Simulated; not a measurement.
# PtCu, PBE: a self-consistent calculation at fixed positions

Program: an electronic-structure code (development build), plane waves with its own PAW datasets. The cell is a crystal's, with a point defect. It was generated, and needn't be a real material.

## Input

Lengths are in Å, energies in eV and positions fractional. Keys for the starting density, mixing and convergence are left out.

```yaml
crystal:
  lattice:
    - [3.926935, 0.034584, 0.054967]
    - [-0.002427, 3.843348, 0.113582]
    - [0.017624, 0.077196, 3.624368]
  atoms:
    - { symbol: Pt, position: [0.875247, 0.029167, 0.950127] }
    - { symbol: Cu, position: [0.516513, 0.561615, 0.487371] }
kpoints:
  mp_grid: { grid: [5, 5, 5], shift: [0.5, 0.5, 0.5] }
magnetization:
  spin_polarized: false
scf:
  occupations: { method: fermi_dirac }
  lower_state_search: "off"
hamiltonian:
  pseudopotentials: { kind: paw }
  xc: pbe
basis:
  ecutwfc: 420
```

## Result

- Free energy: -19144.9849 eV per cell, -9572.4925 eV per atom (its zero depends on the PAW datasets)
- Energy extrapolated to zero smearing: -19144.9390 eV per cell
- Valence electrons: 37
- k-points at the start of the run: 63
- Spin: not polarised

Electrons near each atom are the smooth valence density's integral over a sphere (radii in Å: Pt 1.40, Cu 1.40). The spheres may overlap, only waves up to 11 Å⁻¹ are summed, and the values aren't ionic charges.

| Atom | Electrons |
|---|---|
| Pt 1 | 16.46 |
| Cu 2 | 17.90 |

Long-wave Fourier components of the smooth valence density, as its integral over the cell times exp(-iG·r), in electrons:

| h k l | d, Å | Re | Im |
|---|---|---|---|
| 1 0 0 | 3.927 | -6.60 | 11.1 |
| 0 1 0 | 3.840 | -1.88 | 3.64 |
| 0 0 1 | 3.620 | -3.60 | 2.66 |
| 1 1 0 | 2.756 | 20.4 | -0.96 |
| 1 -1 0 | 2.735 | 18.9 | 12.0 |
| 0 1 1 | 2.703 | 22.8 | -2.92 |
| 1 0 1 | 2.687 | 18.1 | 8.26 |
| 1 0 -1 | 2.637 | 21.8 | 1.81 |
| 0 1 -1 | 2.570 | 20.1 | -10.4 |
| 1 1 1 | 2.247 | -6.67 | 11.1 |
| 1 -1 -1 | 2.207 | -6.05 | 2.11 |
| 1 -1 1 | 2.158 | -9.22 | 2.69 |
| 1 1 -1 | 2.142 | -3.22 | 8.53 |
| 2 0 0 | 1.963 | 11.0 | 3.86 |

This state isn't known to be the ground state.
